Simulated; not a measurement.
# Ba2YbTaO6, a composed functional: a self-consistent calculation at fixed positions

Program: an electronic-structure code (development build), plane waves with its own PAW datasets. The cell is strained, with displaced atoms. It was generated, and needn't be a real material.

## Input

Lengths are in Å, energies in eV and positions fractional. Keys for the starting density, mixing and convergence are left out.

```yaml
crystal:
  lattice:
    - [0.016786, 4.352861, 4.306067]
    - [4.29305, 0.066872, 4.255982]
    - [4.251295, 4.261022, 0.108626]
  atoms:
    - { symbol: Ba, position: [0.238755, 0.256213, 0.256501] }
    - { symbol: Ba, position: [0.739656, 0.749175, 0.751796] }
    - { symbol: Yb, position: [0.488856, 0.506849, 0.492861] }
    - { symbol: Ta, position: [0.002789, 0.999438, 0.988052] }
    - { symbol: O, position: [0.759994, 0.261827, 0.221779] }
    - { symbol: O, position: [0.239664, 0.764933, 0.241757] }
    - { symbol: O, position: [0.22676, 0.770708, 0.766162] }
    - { symbol: O, position: [0.765907, 0.245795, 0.770623] }
    - { symbol: O, position: [0.246439, 0.227575, 0.774418] }
    - { symbol: O, position: [0.762114, 0.751713, 0.254243] }
kpoints:
  mp_grid: { grid: [4, 4, 4], shift: [0.0, 0.0, 0.5] }
magnetization:
  spin_polarized: false
scf:
  occupations: { method: fermi_dirac, width: 0.015 }
  lower_state_search: "off"
hamiltonian:
  pseudopotentials: { kind: paw }
  xc: { exchange: { b88: 0.48, rpw86: 0.52 }, correlation: pbe }
basis:
  ecutwfc: 420
```

## Result

- Free energy: -39255.8029 eV per cell, -3925.5803 eV per atom (its zero depends on the PAW datasets)
- Energy extrapolated to zero smearing: -39255.7952 eV per cell
- Valence electrons: 93
- k-points at the start of the run: 32
- Spin: not polarised

Electrons near each atom are the smooth valence density's integral over a sphere (radii in Å: Ba 1.40, Yb 1.40, Ta 1.40, O 0.95). The spheres may overlap, only waves up to 11 Å⁻¹ are summed, and the values aren't ionic charges.

| Atom | Electrons |
|---|---|
| Ba 1 | 7.35 |
| Ba 2 | 7.35 |
| Yb 3 | 22.28 |
| Ta 4 | 11.75 |
| O 5 | 5.68 |
| O 6 | 5.70 |
| O 7 | 5.74 |
| O 8 | 5.72 |
| O 9 | 5.72 |
| O 10 | 5.70 |

Long-wave Fourier components of the smooth valence density, as the integral over the cell of the density times exp(-iG·r), in electrons:

| h k l | d, Å | Re | Im |
|---|---|---|---|
| 1 1 1 | 4.987 | -7.60 | -1.08 |
| 1 0 0 | 4.960 | -8.00 | -1.52 |
| 0 1 0 | 4.883 | -9.15 | 0.89 |
| 0 0 1 | 4.819 | -7.64 | -0.30 |
| 1 0 1 | 4.271 | 27.5 | 2.45 |
| 0 1 1 | 4.263 | 27.7 | 0.84 |
| 1 1 0 | 4.224 | 27.5 | -1.78 |
| 2 1 1 | 3.061 | 21.0 | 5.18 |
| 1 -1 0 | 3.027 | 20.8 | 0.01 |
| 1 2 1 | 3.022 | 20.7 | 0.85 |
| 1 1 2 | 3.008 | 20.7 | 2.52 |
| 1 0 -1 | 2.980 | 20.6 | 0.04 |
| 0 1 -1 | 2.949 | 20.2 | -4.52 |
| 2 0 1 | 2.601 | -10.5 | -2.33 |

This state isn't known to be the ground state.
